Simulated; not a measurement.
# Mn4Gd2, PBE: a self-consistent calculation at fixed positions

Program: an electronic-structure code (development build), plane waves with its own PAW datasets. The cell is a known structure type with other elements put in, at an estimated volume. It was generated, and needn't be a real material.

## Input

Lengths are in Å, energies in eV and positions fractional. Keys for the starting density, mixing and convergence are left out.

```yaml
crystal:
  lattice:
    - [0.0, 3.900206, 3.900206]
    - [3.900206, 0.0, 3.900206]
    - [3.900206, 3.900206, 0.0]
  atoms:
    - { symbol: Mn, position: [0.625, 0.625, 0.625] }
    - { symbol: Mn, position: [0.125, 0.625, 0.625] }
    - { symbol: Mn, position: [0.625, 0.625, 0.125] }
    - { symbol: Mn, position: [0.625, 0.125, 0.625] }
    - { symbol: Gd, position: [0.0, 0.0, 0.0] }
    - { symbol: Gd, position: [0.25, 0.25, 0.25] }
kpoints:
  mp_grid: { grid: [4, 4, 4], shift: [0.0, 0.0, 0.0] }
magnetization:
  spin_polarized: false
scf:
  occupations: { method: fermi_dirac }
  lower_state_search: "off"
hamiltonian:
  pseudopotentials: { kind: paw }
  xc: pbe
basis:
  ecutwfc: 420
```

## Result

- Free energy: -34242.7064 eV per cell, -5707.1177 eV per atom (its zero depends on the PAW datasets)
- Energy extrapolated to zero smearing: -34241.7852 eV per cell
- Valence electrons: 96
- k-points at the start of the run: 8
- Spin: not polarised

Electrons near each atom are the smooth valence density's integral over a sphere (radii in Å: Mn 1.40, Gd 1.40). The spheres may overlap, only waves up to 11 Å⁻¹ are summed, and the values aren't ionic charges.

| Atom | Electrons |
|---|---|
| Mn 1 | 14.26 |
| Mn 2 | 14.26 |
| Mn 3 | 14.26 |
| Mn 4 | 14.26 |
| Gd 5 | 15.85 |
| Gd 6 | 15.85 |

Long-wave Fourier components of the smooth valence density, as its integral over the cell times exp(-iG·r), in electrons:

| h k l | d, Å | Re | Im |
|---|---|---|---|
| 0 1 0 | 4.504 | -4.07 | 4.07 |
| 1 0 0 | 4.504 | -4.07 | 4.07 |
| 1 1 1 | 4.504 | -4.07 | -4.07 |
| 0 0 1 | 4.504 | -4.07 | 4.07 |
| 1 2 1 | 2.758 | 19.4 | 0.00 |
| 2 1 1 | 2.758 | 19.4 | 0.00 |
| 0 1 -1 | 2.758 | 19.4 | 0.00 |
| 1 0 -1 | 2.758 | 19.4 | 0.00 |
| 1 1 2 | 2.758 | 19.4 | 0.00 |
| 1 -1 0 | 2.758 | 19.4 | 0.00 |
| 0 1 2 | 2.352 | 20.5 | 20.5 |
| 0 2 1 | 2.352 | 20.5 | 20.5 |
| 1 0 2 | 2.352 | 20.5 | 20.5 |
| 1 2 0 | 2.352 | 20.5 | 20.5 |

This state isn't known to be the ground state.
